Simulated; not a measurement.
# K2N4Mg, PBE: a self-consistent calculation at fixed positions

Program: an electronic-structure code (development build), plane waves with its own PAW datasets. The cell is a known structure type with other elements put in, at an estimated volume. It was generated, and needn't be a real material.

## Input

Lengths are in Å, energies in eV and positions fractional. Keys for the starting density, mixing and convergence are left out.

```yaml
crystal:
  lattice:
    - [0.0, 4.202873, 0.0]
    - [4.202873, 0.0, 0.0]
    - [2.101437, 2.101437, -7.174164]
  atoms:
    - { symbol: K, position: [0.358, 0.358, 0.284] }
    - { symbol: K, position: [0.642, 0.642, 0.716] }
    - { symbol: "N", position: [0.5, 0.0, 0.0] }
    - { symbol: "N", position: [0.0, 0.5, 0.0] }
    - { symbol: Mg, position: [0.0, 0.0, 0.0] }
    - { symbol: "N", position: [0.137, 0.137, 0.726] }
    - { symbol: "N", position: [0.863, 0.863, 0.274] }
kpoints:
  mp_grid: { grid: [5, 5, 3], shift: [0.5, 0.5, 0.5] }
magnetization:
  spin_polarized: false
scf:
  occupations: { method: fermi_dirac }
  lower_state_search: "off"
hamiltonian:
  pseudopotentials: { kind: paw }
  xc: pbe
basis:
  ecutwfc: 420
```

## Result

- Free energy: -6524.0679 eV per cell, -932.0097 eV per atom (its zero depends on the PAW datasets)
- Energy extrapolated to zero smearing: -6523.9097 eV per cell
- Valence electrons: 48
- k-points at the start of the run: 24
- Spin: not polarised

Electrons near each atom are the smooth valence density's integral over a sphere (radii in Å: K 1.40, N 1.02, Mg 1.40). The spheres may overlap, only waves up to 11 Å⁻¹ are summed, and the values aren't ionic charges.

| Atom | Electrons |
|---|---|
| K 1 | 7.86 |
| K 2 | 7.86 |
| N 3 | 4.35 |
| N 4 | 4.35 |
| Mg 5 | 10.12 |
| N 6 | 4.35 |
| N 7 | 4.35 |

Long-wave Fourier components of the smooth valence density, as its integral over the cell times exp(-iG·r), in electrons:

| h k l | d, Å | Re | Im |
|---|---|---|---|
| 0 0 1 | 7.174 | 13.9 | 0.00 |
| 0 1 0 | 4.033 | 5.39 | 0.00 |
| 0 1 1 | 4.033 | 5.39 | 0.00 |
| 1 0 0 | 4.033 | 5.39 | 0.00 |
| 1 0 1 | 4.033 | 5.39 | 0.00 |
| 0 0 2 | 3.587 | -2.68 | 0.00 |
| 0 1 2 | 3.157 | 10.9 | 0.00 |
| 1 0 2 | 3.157 | 10.9 | 0.00 |
| 0 1 -1 | 3.157 | 10.9 | 0.00 |
| 1 0 -1 | 3.157 | 10.9 | 0.00 |
| 1 1 1 | 2.972 | 17.3 | 0.00 |
| 1 -1 0 | 2.972 | 17.3 | 0.00 |
| 1 1 2 | 2.746 | -2.11 | 0.00 |
| 1 1 0 | 2.746 | -2.11 | 0.00 |

This state isn't known to be the ground state.
